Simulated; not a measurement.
# SrFe2P2, PBE: a self-consistent calculation at fixed positions

Program: an electronic-structure code (development build), plane waves with its own PAW datasets. The cell is a known structure type with other elements put in, at an estimated volume. It was generated, and needn't be a real material.

## Input

Lengths are in Å, energies in eV and positions fractional. Keys for the starting density, mixing and convergence are left out.

```yaml
crystal:
  lattice:
    - [0.0, 3.8853, 0.0]
    - [3.8853, 0.0, 0.0]
    - [1.94265, 1.94265, -6.12076]
  atoms:
    - { symbol: Sr, position: [0.0, 0.0, 0.0] }
    - { symbol: Fe, position: [0.25, 0.75, 0.5] }
    - { symbol: Fe, position: [0.75, 0.25, 0.5] }
    - { symbol: P, position: [0.36, 0.36, 0.28] }
    - { symbol: P, position: [0.64, 0.64, 0.72] }
kpoints:
  mp_grid: { grid: [5, 5, 3], shift: [0.0, 0.0, 0.0] }
magnetization:
  spin_polarized: false
scf:
  occupations: { method: fermi_dirac }
  lower_state_search: "off"
hamiltonian:
  pseudopotentials: { kind: paw }
  xc: pbe
basis:
  ecutwfc: 420
```

## Result

- Free energy: -14019.8955 eV per cell, -2803.9791 eV per atom (its zero depends on the PAW datasets)
- Energy extrapolated to zero smearing: -14019.8124 eV per cell
- Valence electrons: 52
- k-points at the start of the run: 24
- Spin: not polarised

Electrons near each atom are the smooth valence density's integral over a sphere (radii in Å: Sr 1.40, Fe 1.40, P 1.39). The spheres may overlap, only waves up to 11 Å⁻¹ are summed, and the values aren't ionic charges.

| Atom | Electrons |
|---|---|
| Sr 1 | 8.03 |
| Fe 2 | 15.85 |
| Fe 3 | 15.85 |
| P 4 | 4.70 |
| P 5 | 4.70 |

Long-wave Fourier components of the smooth valence density, as its integral over the cell times exp(-iG·r), in electrons:

| h k l | d, Å | Re | Im |
|---|---|---|---|
| 0 0 1 | 6.121 | -22.9 | 0.00 |
| 0 1 0 | 3.703 | 2.43 | 0.00 |
| 0 1 1 | 3.703 | 2.43 | 0.00 |
| 1 0 0 | 3.703 | 2.43 | 0.00 |
| 1 0 1 | 3.703 | 2.43 | 0.00 |
| 0 0 2 | 3.060 | 24.3 | 0.00 |
| 0 1 2 | 2.814 | 6.86 | 0.00 |
| 0 1 -1 | 2.814 | 6.86 | 0.00 |
| 1 0 2 | 2.814 | 6.86 | 0.00 |
| 1 0 -1 | 2.814 | 6.86 | 0.00 |
| 1 1 1 | 2.747 | -14.6 | 0.00 |
| 1 -1 0 | 2.747 | -14.6 | 0.00 |
| 1 1 0 | 2.506 | 23.6 | 0.00 |
| 1 1 2 | 2.506 | 23.6 | 0.00 |

This state isn't known to be the ground state.
